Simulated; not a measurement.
# Sb2W2Se, BLYP with spin-orbit coupling: a self-consistent calculation at fixed positions

Program: an electronic-structure code (development build), plane waves with its own PAW datasets. The cell is a known structure type with other elements put in, at an estimated volume. It was generated, and needn't be a real material.

## Input

Lengths are in Å, energies in eV and positions fractional. Keys for the starting density, mixing and convergence are left out.

```yaml
crystal:
  lattice:
    - [1.941167, 3.362195, 0.0]
    - [-1.941167, 3.362195, 0.0]
    - [0.0, -2.241464, 9.25067]
  atoms:
    - { symbol: Sb, position: [0.3942, 0.3942, 0.1826] }
    - { symbol: Sb, position: [0.6058, 0.6058, 0.8174] }
    - { symbol: W, position: [0.7854, 0.7854, 0.3562] }
    - { symbol: W, position: [0.2146, 0.2146, 0.6438] }
    - { symbol: Se, position: [0.0, 0.0, 0.0] }
kpoints:
  mp_grid: { grid: [5, 5, 2], shift: [0.0, 0.0, 0.0] }
magnetization:
  noncollinear: true
  spin_orbit: true
scf:
  occupations: { method: fermi_dirac }
hamiltonian:
  pseudopotentials: { kind: paw_fr }
  xc: blyp
basis:
  ecutwfc: 420
```

## Result

- Free energy: -39348.4203 eV per cell, -7869.6841 eV per atom (its zero depends on the PAW datasets)
- Energy extrapolated to zero smearing: -39348.3239 eV per cell
- Valence electrons: 74
- k-points at the start of the run: 18
- Spin: spinor wavefunctions, with every site's spin moment under 0.01 μB

Electrons near each atom are the smooth valence density's integral over a sphere (radii in Å: Sb 1.40, W 1.40, Se 1.40). The spheres may overlap, only waves up to 11 Å⁻¹ are summed, and the values aren't ionic charges.

| Atom | Electrons |
|---|---|
| Sb 1 | 13.31 |
| Sb 2 | 13.31 |
| W 3 | 12.06 |
| W 4 | 12.06 |
| Se 5 | 15.13 |

Long-wave Fourier components of the smooth valence density, as its integral over the cell times exp(-iG·r), in electrons:

| h k l | d, Å | Re | Im |
|---|---|---|---|
| 0 0 1 | 9.251 | 10.7 | 0.00 |
| 0 0 2 | 4.625 | -7.06 | 0.00 |
| 1 1 -1 | 3.338 | 0.04 | 0.00 |
| 0 1 0 | 3.338 | 0.04 | 0.00 |
| 1 0 0 | 3.338 | 0.04 | 0.00 |
| 1 1 0 | 3.268 | 1.62 | 0.00 |
| 0 1 -1 | 3.268 | 1.61 | 0.00 |
| 1 0 -1 | 3.268 | 1.61 | 0.00 |
| 0 0 3 | 3.084 | 7.26 | 0.00 |
| 0 1 1 | 3.026 | 4.45 | 0.00 |
| 1 0 1 | 3.026 | 4.45 | 0.00 |
| 1 1 -2 | 3.026 | 4.45 | 0.00 |
| 0 1 -2 | 2.876 | 39.8 | 0.00 |
| 1 0 -2 | 2.876 | 39.8 | 0.00 |

This state isn't known to be the ground state.
